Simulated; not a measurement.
# SnMg2, r2SCAN: a self-consistent calculation at fixed positions

Program: an electronic-structure code (development build), plane waves with its own PAW datasets. The cell is a known structure type with other elements put in, at an estimated volume. It was generated, and needn't be a real material.

## Input

Lengths are in Å, energies in eV and positions fractional. Keys for the starting density, mixing and convergence are left out.

```yaml
crystal:
  lattice:
    - [0.0, 3.409456, 3.409456]
    - [3.409456, 0.0, 3.409456]
    - [3.409456, 3.409456, 0.0]
  atoms:
    - { symbol: Sn, position: [0.0, 0.0, 0.0] }
    - { symbol: Mg, position: [0.25, 0.25, 0.25] }
    - { symbol: Mg, position: [0.75, 0.75, 0.75] }
kpoints:
  mp_grid: { grid: [5, 5, 5], shift: [0.0, 0.0, 0.0] }
magnetization:
  spin_polarized: false
scf:
  occupations: { method: fermi_dirac }
  lower_state_search: "off"
hamiltonian:
  pseudopotentials: { kind: paw }
  xc: r2scan
basis:
  ecutwfc: 500
```

## Result

- Free energy: -9892.1751 eV per cell, -3297.3917 eV per atom (its zero depends on the PAW datasets)
- Energy extrapolated to zero smearing: -9892.1703 eV per cell
- Valence electrons: 34
- k-points at the start of the run: 10
- Spin: not polarised

Electrons near each atom are the smooth valence density's integral over a sphere (radii in Å: Sn 1.40, Mg 1.40). The spheres may overlap, only waves up to 11 Å⁻¹ are summed, and the values aren't ionic charges.

| Atom | Electrons |
|---|---|
| Sn 1 | 12.43 |
| Mg 2 | 8.81 |
| Mg 3 | 8.81 |

Long-wave Fourier components of the smooth valence density, as its integral over the cell times exp(-iG·r), in electrons:

| h k l | d, Å | Re | Im |
|---|---|---|---|
| 0 0 1 | 3.937 | 10.1 | 0.00 |
| 0 1 0 | 3.937 | 10.1 | 0.00 |
| 1 0 0 | 3.937 | 10.1 | 0.00 |
| 1 1 1 | 3.937 | 10.1 | 0.00 |
| 0 1 1 | 3.409 | -5.74 | 0.00 |
| 1 0 1 | 3.409 | -5.74 | 0.00 |
| 1 1 0 | 3.409 | -5.74 | 0.00 |
| 1 1 2 | 2.411 | 19.2 | 0.00 |
| 1 -1 0 | 2.411 | 19.2 | 0.00 |
| 0 1 -1 | 2.411 | 19.2 | 0.00 |
| 1 0 -1 | 2.411 | 19.2 | 0.00 |
| 1 2 1 | 2.411 | 19.2 | 0.00 |
| 2 1 1 | 2.411 | 19.2 | 0.00 |
| 0 1 2 | 2.056 | 5.27 | 0.00 |

This state isn't known to be the ground state.
